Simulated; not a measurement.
# Zn4Se4, PBE: a self-consistent calculation at fixed positions

Program: an electronic-structure code (development build), plane waves with its own PAW datasets. The cell is strained, with displaced atoms. It was generated, and needn't be a real material.

## Input

Lengths are in Å, energies in eV and positions fractional. Keys for the starting density, mixing and convergence are left out.

```yaml
crystal:
  lattice:
    - [-2.768192, 3.041797, 5.906535]
    - [2.700302, -2.83914, 5.771262]
    - [2.644644, 2.850866, 0.033692]
  atoms:
    - { symbol: Zn, position: [0.986384, 0.99876, 0.996821] }
    - { symbol: Zn, position: [0.000695, 0.50531, 0.498688] }
    - { symbol: Zn, position: [0.505783, 0.994939, 0.509523] }
    - { symbol: Zn, position: [0.48055, 0.512459, 0.990044] }
    - { symbol: Se, position: [0.130297, 0.11416, 0.492685] }
    - { symbol: Se, position: [0.125821, 0.623172, 0.980671] }
    - { symbol: Se, position: [0.633367, 0.123786, 0.983458] }
    - { symbol: Se, position: [0.627513, 0.614225, 0.511269] }
kpoints:
  mp_grid: { grid: [3, 3, 5], shift: [0.0, 0.5, 0.0] }
magnetization:
  spin_polarized: false
scf:
  occupations: { method: fermi_dirac }
  lower_state_search: "off"
hamiltonian:
  pseudopotentials: { kind: paw }
  xc: pbe
basis:
  ecutwfc: 420
```

## Result

- Free energy: -35157.7793 eV per cell, -4394.7224 eV per atom (its zero depends on the PAW datasets)
- Energy extrapolated to zero smearing: -35157.7793 eV per cell
- Valence electrons: 112
- k-points at the start of the run: 23
- Spin: not polarised

Electrons near each atom are the smooth valence density's integral over a sphere (radii in Å: Zn 1.40, Se 1.40). The spheres may overlap, only waves up to 11 Å⁻¹ are summed, and the values aren't ionic charges.

| Atom | Electrons |
|---|---|
| Zn 1 | 11.38 |
| Zn 2 | 11.32 |
| Zn 3 | 11.29 |
| Zn 4 | 11.37 |
| Se 5 | 15.13 |
| Se 6 | 15.21 |
| Se 7 | 15.18 |
| Se 8 | 15.17 |

Long-wave Fourier components of the smooth valence density, as its integral over the cell times exp(-iG·r), in electrons:

| h k l | d, Å | Re | Im |
|---|---|---|---|
| 1 0 0 | 6.704 | 0.37 | 0.26 |
| 0 1 0 | 6.505 | 0.03 | 1.58 |
| 1 1 0 | 5.836 | 1.74 | 1.87 |
| 1 -1 0 | 4.003 | -0.28 | 1.66 |
| 0 0 1 | 3.878 | -0.12 | 4.41 |
| 2 1 0 | 3.545 | -1.11 | 1.29 |
| 1 0 1 | 3.463 | -0.31 | -1.82 |
| 1 2 0 | 3.456 | 0.24 | -0.01 |
| 0 1 -1 | 3.409 | 1.14 | 1.10 |
| 2 0 0 | 3.352 | 32.7 | -43.7 |
| 1 0 -1 | 3.259 | 1.39 | 1.65 |
| 0 1 1 | 3.258 | -1.05 | -0.79 |
| 1 1 1 | 3.252 | 32.1 | 46.8 |
| 0 2 0 | 3.252 | 38.4 | -46.9 |

This state isn't known to be the ground state.
